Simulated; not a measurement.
# Si4Mo4Pr2C2, PBE +U: a self-consistent calculation at fixed positions

Program: an electronic-structure code (development build), plane waves with its own PAW datasets. The cell matches entry 8102954 of the Crystallography Open Database, at 1.027 times its volume per atom.

## Input

Lengths are in Å, energies in eV and positions fractional. Keys for the starting density, mixing and convergence are left out.

```yaml
crystal:
  lattice:
    - [4.25129343, 0.0, 0.0]
    - [0.0, 4.25129343, 0.0]
    - [0.0, 0.0, 10.91460241]
  atoms:
    - { symbol: Si, position: [0.5, 0.5, 0.1394], spin: 0.0 }
    - { symbol: Si, position: [0.5, 0.5, 0.6394], spin: 0.0 }
    - { symbol: Si, position: [0.5, 0.5, 0.3606], spin: 0.0 }
    - { symbol: Si, position: [0.5, 0.5, 0.8606], spin: 0.0 }
    - { symbol: Mo, position: [0.0, 0.5, 0.0], spin: 2.0 }
    - { symbol: Mo, position: [0.0, 0.5, 0.5], spin: 2.0 }
    - { symbol: Mo, position: [0.5, 0.0, 0.0], spin: 2.0 }
    - { symbol: Mo, position: [0.5, 0.0, 0.5], spin: 2.0 }
    - { symbol: Pr, position: [0.0, 0.0, 0.25], spin: 2.0 }
    - { symbol: Pr, position: [0.0, 0.0, 0.75], spin: 2.0 }
    - { symbol: C, position: [0.0, 0.0, 0.0], spin: 0.0 }
    - { symbol: C, position: [0.0, 0.0, 0.5], spin: 0.0 }
kpoints:
  mp_grid: { grid: [4, 4, 2], shift: [0.0, 0.0, 0.5] }
magnetization:
  spin_polarized: true
scf:
  occupations: { method: fermi_dirac }
hamiltonian:
  pseudopotentials: { kind: paw }
  xc: pbe
  hubbard:
    projectors: all-electron-ortho-atomic
    sites:
      - { species: Mo, l: d, u_eff: 3.83 }
      - { species: Pr, l: f, u_eff: 5.77 }
basis:
  ecutwfc: 420
```

## Result

- Free energy: -36724.4137 eV per cell, -3060.3678 eV per atom (its zero depends on the PAW datasets)
- Energy extrapolated to zero smearing: -36724.3459 eV per cell
- Valence electrons: 106
- k-points at the start of the run: 16 (the crystal's symmetry wasn't imposed)
- Spin: collinear
- Total spin moment of the cell: about 6.0 μB

Electrons near each atom are the smooth valence density's integral over a sphere (radii in Å: Si 1.40, Mo 1.40, Pr 1.40, C 1.06). The spheres may overlap, only waves up to 11 Å⁻¹ are summed, and the values aren't ionic charges. The spin moments are the program's own, from other spheres that don't overlap.

| Atom | Electrons | Spin moment, μB |
|---|---|---|
| Si 1 | 3.60 | -0.04 |
| Si 2 | 3.60 | -0.04 |
| Si 3 | 3.60 | -0.04 |
| Si 4 | 3.60 | -0.04 |
| Mo 5 | 12.95 | 0.38 |
| Mo 6 | 12.95 | 0.38 |
| Mo 7 | 12.95 | 0.38 |
| Mo 8 | 12.95 | 0.38 |
| Pr 9 | 10.37 | 1.94 |
| Pr 10 | 10.37 | 1.94 |
| C 11 | 3.93 | -0.17 |
| C 12 | 3.93 | -0.17 |

Long-wave Fourier components of the smooth valence density, as its integral over the cell times exp(-iG·r), in electrons:

| h k l | d, Å | Re | Im |
|---|---|---|---|
| 0 0 2 | 5.457 | 31.5 | 0.00 |
| 0 1 0 | 4.251 | 13.8 | 0.00 |
| 1 0 0 | 4.251 | 13.8 | 0.00 |
| 0 1 2 | 3.354 | -6.68 | 0.00 |
| 0 1 -2 | 3.354 | -6.68 | 0.00 |
| 1 0 2 | 3.354 | -6.68 | 0.00 |
| 1 0 -2 | 3.354 | -6.68 | 0.00 |
| 1 1 0 | 3.006 | -10.8 | 0.00 |
| 1 -1 0 | 3.006 | -10.8 | 0.00 |
| 0 0 4 | 2.729 | 38.4 | 0.00 |
| 1 1 2 | 2.633 | -32.0 | 0.00 |
| 1 1 -2 | 2.633 | -32.0 | 0.00 |
| 1 -1 2 | 2.633 | -32.0 | 0.00 |
| 1 -1 -2 | 2.633 | -32.0 | 0.00 |

This state isn't known to be the ground state. An open f shell has many self-consistent states, and a run often ends in a higher one.
